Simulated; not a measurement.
# O8Zn2Ag3Ga2, PBE: a self-consistent calculation at fixed positions

Program: an electronic-structure code (development build), plane waves with its own PAW datasets. The cell is a crystal's, with a point defect. It was generated, and needn't be a real material.

## Input

Lengths are in Å, energies in eV and positions fractional. Keys for the starting density, mixing and convergence are left out.

```yaml
crystal:
  lattice:
    - [7.442457, 0.111975, -0.126051]
    - [0.088145, 5.772696, -0.0219]
    - [-0.072631, -0.021102, 5.469534]
  atoms:
    - { symbol: O, position: [0.267334, 0.784792, 0.328403] }
    - { symbol: O, position: [0.759989, 0.204333, 0.847949] }
    - { symbol: Zn, position: [0.022324, 0.185076, 0.996433] }
    - { symbol: Zn, position: [0.512059, 0.826795, 0.498729] }
    - { symbol: O, position: [0.720204, 0.657351, 0.431479] }
    - { symbol: O, position: [0.229077, 0.329538, 0.920475] }
    - { symbol: O, position: [0.550492, 0.147035, 0.391] }
    - { symbol: O, position: [0.044993, 0.910173, 0.884795] }
    - { symbol: Ag, position: [0.752548, 0.697955, 0.007941] }
    - { symbol: Ag, position: [0.256798, 0.300524, 0.513202] }
    - { symbol: Ga, position: [0.252633, 0.705938, 0.001152] }
    - { symbol: Ga, position: [0.736429, 0.311218, 0.505557] }
    - { symbol: O, position: [0.924221, 0.160007, 0.314685] }
    - { symbol: O, position: [0.423082, 0.842044, 0.831824] }
    - { symbol: Ag, position: [0.507129, 0.187945, 0.035413] }
kpoints:
  mp_grid: { grid: [3, 3, 4], shift: [0.5, 0.0, 0.5] }
magnetization:
  spin_polarized: false
scf:
  occupations: { method: gaussian, width: 0.0684 }
hamiltonian:
  pseudopotentials: { kind: paw }
  xc: pbe
basis:
  ecutwfc: 420
```

## Result

- Free energy: -41503.5603 eV per cell, -2766.9040 eV per atom (its zero depends on the PAW datasets)
- Energy extrapolated to zero smearing: -41503.5281 eV per cell
- Valence electrons: 155
- k-points at the start of the run: 18
- Spin: not polarised

Electrons near each atom are the smooth valence density's integral over a sphere (radii in Å: O 0.95, Zn 1.40, Ag 1.40, Ga 1.40). The spheres may overlap, only waves up to 11 Å⁻¹ are summed, and the values aren't ionic charges.

| Atom | Electrons |
|---|---|
| O 1 | 5.54 |
| O 2 | 5.53 |
| Zn 3 | 12.56 |
| Zn 4 | 11.89 |
| O 5 | 5.55 |
| O 6 | 5.58 |
| O 7 | 5.72 |
| O 8 | 5.61 |
| Ag 9 | 17.70 |
| Ag 10 | 17.77 |
| Ga 11 | 12.73 |
| Ga 12 | 12.71 |
| O 13 | 5.52 |
| O 14 | 5.63 |
| Ag 15 | 18.10 |

Long-wave Fourier components of the smooth valence density, as its integral over the cell times exp(-iG·r), in electrons:

| h k l | d, Å | Re | Im |
|---|---|---|---|
| 1 0 0 | 7.438 | -19.7 | 0.17 |
| 0 1 0 | 5.771 | 8.85 | -16.9 |
| 0 0 1 | 5.467 | 16.8 | -2.83 |
| 1 1 0 | 4.627 | -7.85 | -6.84 |
| 1 -1 0 | 4.494 | -1.36 | 3.84 |
| 1 0 -1 | 4.470 | 7.62 | -3.22 |
| 1 0 1 | 4.343 | 15.4 | 3.17 |
| 0 1 -1 | 3.983 | 7.80 | 13.0 |
| 0 1 1 | 3.955 | 7.28 | 12.3 |
| 2 0 0 | 3.719 | -21.4 | -3.72 |
| 1 1 -1 | 3.575 | 3.03 | 10.0 |
| 1 -1 -1 | 3.494 | 8.03 | -12.7 |
| 1 1 1 | 3.491 | 6.94 | 9.60 |
| 1 -1 1 | 3.450 | -0.28 | -7.11 |

This state isn't known to be the ground state.
